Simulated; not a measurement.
# Ba2OsBr6, HSE06: a self-consistent calculation at fixed positions

Program: an electronic-structure code (development build), plane waves with its own PAW datasets. The cell is a known structure type with other elements put in, at an estimated volume. It was generated, and needn't be a real material.

## Input

Lengths are in Å, energies in eV and positions fractional. Keys for the starting density, mixing and convergence are left out.

```yaml
crystal:
  lattice:
    - [0.0, 5.186831, 5.186831]
    - [5.186831, 0.0, 5.186831]
    - [5.186831, 5.186831, 0.0]
  atoms:
    - { symbol: Ba, position: [0.25, 0.25, 0.25] }
    - { symbol: Ba, position: [0.75, 0.75, 0.75] }
    - { symbol: Os, position: [0.0, 0.0, 0.0] }
    - { symbol: Br, position: [0.756, 0.244, 0.244] }
    - { symbol: Br, position: [0.244, 0.756, 0.244] }
    - { symbol: Br, position: [0.244, 0.756, 0.756] }
    - { symbol: Br, position: [0.756, 0.244, 0.756] }
    - { symbol: Br, position: [0.244, 0.244, 0.756] }
    - { symbol: Br, position: [0.756, 0.756, 0.244] }
kpoints:
  mp_grid: { grid: [2, 2, 2], shift: [0, 0, 0] }
magnetization:
  spin_polarized: false
scf:
  occupations: { method: fermi_dirac }
hamiltonian:
  pseudopotentials: { kind: paw }
  xc: hse06
basis:
  ecutwfc: 420
```

## Result

The hybrid ran on the mesh above. Its free energy and density were then corrected to a 3×3×3 mesh, by adding the change that a PBE run showed between the two meshes.

- Free energy: -40018.0239 eV per cell, -4446.4471 eV per atom (its zero depends on the PAW datasets)
- Valence electrons: 78
- k-points at the start of the run: 3
- Spin: not polarised

Electrons near each atom are the smooth valence density's integral over a sphere (radii in Å: Ba 1.40, Os 1.40, Br 1.40). The spheres may overlap, only waves up to 11 Å⁻¹ are summed, and the values aren't ionic charges.

| Atom | Electrons |
|---|---|
| Ba 1 | 7.23 |
| Ba 2 | 7.23 |
| Os 3 | 14.87 |
| Br 4 | 6.16 |
| Br 5 | 6.16 |
| Br 6 | 6.16 |
| Br 7 | 6.16 |
| Br 8 | 6.16 |
| Br 9 | 6.16 |

Long-wave Fourier components of the smooth valence density, as its integral over the cell times exp(-iG·r), in electrons:

| h k l | d, Å | Re | Im |
|---|---|---|---|
| 0 0 1 | 5.989 | 15.0 | 0.00 |
| 0 1 0 | 5.989 | 15.0 | 0.00 |
| 1 0 0 | 5.989 | 15.0 | 0.00 |
| 1 1 1 | 5.989 | 15.0 | 0.00 |
| 0 1 1 | 5.187 | 10.8 | 0.00 |
| 1 0 1 | 5.187 | 10.8 | 0.00 |
| 1 1 0 | 5.187 | 10.8 | 0.00 |
| 0 1 -1 | 3.668 | 12.1 | 0.00 |
| 1 0 -1 | 3.668 | 12.1 | 0.00 |
| 1 1 2 | 3.668 | 12.1 | 0.00 |
| 1 2 1 | 3.668 | 12.1 | 0.00 |
| 1 -1 0 | 3.668 | 12.1 | 0.00 |
| 2 1 1 | 3.668 | 12.1 | 0.00 |
| 0 1 2 | 3.128 | 9.30 | 0.00 |

This state isn't known to be the ground state.
